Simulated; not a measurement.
# Mn2O2, a composed functional: a self-consistent calculation at fixed positions

Program: an electronic-structure code (development build), plane waves with its own PAW datasets. The cell is a known structure type with other elements put in, then strained and with its atoms displaced. It was generated, and needn't be a real material.

## Input

Lengths are in Å, energies in eV and positions fractional. Keys for the starting density, mixing and convergence are left out.

```yaml
crystal:
  lattice:
    - [2.674424, -0.006004, 0.013992]
    - [-0.607416, 4.328584, 0.007147]
    - [0.019924, 0.009126, 3.839009]
  atoms:
    - { symbol: Mn, position: [0.550255, 0.261637, 0.243097], spin: 4.5 }
    - { symbol: Mn, position: [0.359423, 0.712939, 0.767843], spin: 4.5 }
    - { symbol: O, position: [0.089715, 0.145636, 0.734343], spin: 0.0 }
    - { symbol: O, position: [0.949236, 0.826, 0.250514], spin: 0.0 }
kpoints:
  mp_grid: { grid: [7, 4, 5], shift: [0, 0, 0] }
magnetization:
  spin_polarized: true
scf:
  occupations: { method: gaussian, width: 0.0522 }
hamiltonian:
  pseudopotentials: { kind: paw }
  xc:
    exchange: pbe
    correlation: pbe
    exx: { coeff: 0.188, omega: 0.205 }
basis:
  ecutwfc: 420
```

## Result

- Free energy: -8929.3669 eV per cell, -2232.3417 eV per atom (its zero depends on the PAW datasets)
- Energy extrapolated to zero smearing: -8929.3669 eV per cell
- Valence electrons: 42
- k-points at the start of the run: 71
- Spin: collinear
- Total spin moment of the cell: about 0.0 μB

Electrons near each atom are the smooth valence density's integral over a sphere (radii in Å: Mn 1.40, O 0.95). The spheres may overlap, only waves up to 11 Å⁻¹ are summed, and the values aren't ionic charges. The spin moments are the program's own, from other spheres that don't overlap.

| Atom | Electrons | Spin moment, μB |
|---|---|---|
| Mn 1 | 13.97 | -4.20 |
| Mn 2 | 14.03 | 4.06 |
| O 3 | 5.62 | -0.04 |
| O 4 | 5.60 | 0.05 |

Long-wave Fourier components of the smooth valence density, as its integral over the cell times exp(-iG·r), in electrons:

| h k l | d, Å | Re | Im |
|---|---|---|---|
| 0 1 0 | 4.327 | 1.98 | 0.21 |
| 0 0 1 | 3.839 | 1.30 | -0.08 |
| 0 1 1 | 2.878 | -12.9 | 0.08 |
| 0 1 -1 | 2.865 | 11.7 | 1.91 |
| 1 0 0 | 2.647 | -7.77 | -5.33 |
| 1 -1 0 | 2.415 | -1.34 | -2.90 |
| 1 0 1 | 2.191 | 10.6 | 1.84 |
| 1 0 -1 | 2.168 | -12.9 | -2.69 |
| 0 2 0 | 2.164 | -18.2 | -2.99 |
| 1 1 0 | 2.128 | 11.1 | 3.90 |
| 1 -1 1 | 2.051 | -17.8 | -1.87 |
| 1 -1 -1 | 2.038 | 15.9 | 2.40 |
| 0 0 2 | 1.919 | -19.9 | 0.46 |
| 0 2 1 | 1.889 | 8.21 | 1.55 |

This state isn't known to be the ground state.
